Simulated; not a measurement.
# PbTiO3, B3LYP: a self-consistent calculation at fixed positions

Program: an electronic-structure code (development build), plane waves with its own PAW datasets. The cell matches entry 2107533 of the Crystallography Open Database, at 1.014 times its volume per atom.

## Input

Lengths are in Å, energies in eV and positions fractional. Keys for the starting density, mixing and convergence are left out.

```yaml
crystal:
  lattice:
    - [3.98897413, 0.0, 0.0]
    - [0.0, 3.98897413, 0.0]
    - [0.0, 0.0, 3.98897413]
  atoms:
    - { symbol: Pb, position: [0.0, 0.0, 0.0], spin: 0.0 }
    - { symbol: Ti, position: [0.5, 0.5, 0.5], spin: 1.0 }
    - { symbol: O, position: [0.0, 0.5, 0.5], spin: 0.0 }
    - { symbol: O, position: [0.5, 0.0, 0.5], spin: 0.0 }
    - { symbol: O, position: [0.5, 0.5, 0.0], spin: 0.0 }
kpoints:
  mp_grid: { grid: [3, 3, 3], shift: [0, 0, 0] }
magnetization:
  spin_polarized: true
scf:
  occupations: { method: fermi_dirac, width: 0.0119 }
hamiltonian:
  pseudopotentials: { kind: paw }
  xc: b3lyp
basis:
  ecutwfc: 420
```

## Result

The hybrid ran on the mesh above. Its free energy and density were then corrected to a 5×5×5 mesh, by adding the change that a BLYP run showed between the two meshes.

- Free energy: -16139.1794 eV per cell, -3227.8359 eV per atom (its zero depends on the PAW datasets)
- Valence electrons: 44
- k-points at the start of the run: 4
- Spin: collinear, with every site's spin moment under 0.01 μB

Electrons near each atom are the smooth valence density's integral over a sphere (radii in Å: Pb 1.40, Ti 1.40, O 0.95). The spheres may overlap, only waves up to 11 Å⁻¹ are summed, and the values aren't ionic charges.

| Atom | Electrons |
|---|---|
| Pb 1 | 11.73 |
| Ti 2 | 11.60 |
| O 3 | 5.73 |
| O 4 | 5.73 |
| O 5 | 5.73 |

Long-wave Fourier components of the smooth valence density, as its integral over the cell times exp(-iG·r), in electrons:

| h k l | d, Å | Re | Im |
|---|---|---|---|
| 0 0 1 | 3.989 | -4.34 | 0.00 |
| 0 1 0 | 3.989 | -4.34 | 0.00 |
| 1 0 0 | 3.989 | -4.34 | 0.00 |
| 0 1 1 | 2.821 | 9.34 | 0.00 |
| 0 1 -1 | 2.821 | 9.34 | 0.00 |
| 1 0 1 | 2.821 | 9.34 | 0.00 |
| 1 0 -1 | 2.821 | 9.34 | 0.00 |
| 1 1 0 | 2.821 | 9.34 | 0.00 |
| 1 -1 0 | 2.821 | 9.34 | 0.00 |
| 1 1 1 | 2.303 | 10.8 | 0.00 |
| 1 1 -1 | 2.303 | 10.8 | 0.00 |
| 1 -1 1 | 2.303 | 10.8 | 0.00 |
| 1 -1 -1 | 2.303 | 10.8 | 0.00 |
| 0 0 2 | 1.994 | 18.1 | 0.00 |

This state isn't known to be the ground state. A hybrid can settle in a wrong state on a partly filled d or f shell, so these values are doubtful.
